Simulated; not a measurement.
# YbMn2Sb2, PBEsol: a self-consistent calculation at fixed positions

Program: an electronic-structure code (development build), plane waves with its own PAW datasets. The cell is strained, with displaced atoms. It was generated, and needn't be a real material.

## Input

Lengths are in Å, energies in eV and positions fractional. Keys for the starting density, mixing and convergence are left out.

```yaml
crystal:
  lattice:
    - [4.565571, 0.006961, 0.042913]
    - [-2.276757, 3.940417, -0.03888]
    - [0.070594, -0.033098, 7.349064]
  atoms:
    - { symbol: Yb, position: [0.962068, 0.968924, 0.984844] }
    - { symbol: Mn, position: [0.395389, 0.739617, 0.615555] }
    - { symbol: Mn, position: [0.678312, 0.28979, 0.375855] }
    - { symbol: Sb, position: [0.289453, 0.596436, 0.258451] }
    - { symbol: Sb, position: [0.625511, 0.272459, 0.716137] }
kpoints:
  mp_grid: { grid: [5, 5, 3], shift: [0.5, 0.5, 0.0] }
magnetization:
  spin_polarized: false
scf:
  occupations: { method: gaussian, width: 0.2094 }
  lower_state_search: "off"
hamiltonian:
  pseudopotentials: { kind: paw }
  xc: pbesol
basis:
  ecutwfc: 420
```

## Result

- Free energy: -34227.2384 eV per cell, -6845.4477 eV per atom (its zero depends on the PAW datasets)
- Energy extrapolated to zero smearing: -34227.0900 eV per cell
- Valence electrons: 84
- k-points at the start of the run: 38
- Spin: not polarised

Electrons near each atom are the smooth valence density's integral over a sphere (radii in Å: Yb 1.40, Mn 1.40, Sb 1.40). The spheres may overlap, only waves up to 11 Å⁻¹ are summed, and the values aren't ionic charges.

| Atom | Electrons |
|---|---|
| Yb 1 | 21.93 |
| Mn 2 | 14.45 |
| Mn 3 | 14.28 |
| Sb 4 | 13.20 |
| Sb 5 | 13.41 |

Long-wave Fourier components of the smooth valence density, as its integral over the cell times exp(-iG·r), in electrons:

| h k l | d, Å | Re | Im |
|---|---|---|---|
| 0 0 1 | 7.348 | -2.01 | 1.27 |
| 1 0 0 | 3.956 | -6.69 | 5.12 |
| 1 -1 0 | 3.946 | -7.37 | 4.54 |
| 0 1 0 | 3.944 | 4.40 | -0.52 |
| 0 0 2 | 3.674 | -0.26 | 0.36 |
| 1 -1 1 | 3.507 | 35.8 | 1.30 |
| 1 0 1 | 3.501 | 23.8 | -4.21 |
| 0 1 -1 | 3.488 | 20.8 | -5.43 |
| 1 0 -1 | 3.466 | 34.0 | 6.39 |
| 0 1 1 | 3.462 | 20.1 | 14.5 |
| 1 -1 -1 | 3.446 | 24.2 | -1.02 |
| 1 -1 2 | 2.717 | 32.4 | 2.50 |
| 1 0 2 | 2.708 | 8.91 | 14.0 |
| 0 1 -2 | 2.700 | 7.83 | 5.87 |

This state isn't known to be the ground state.
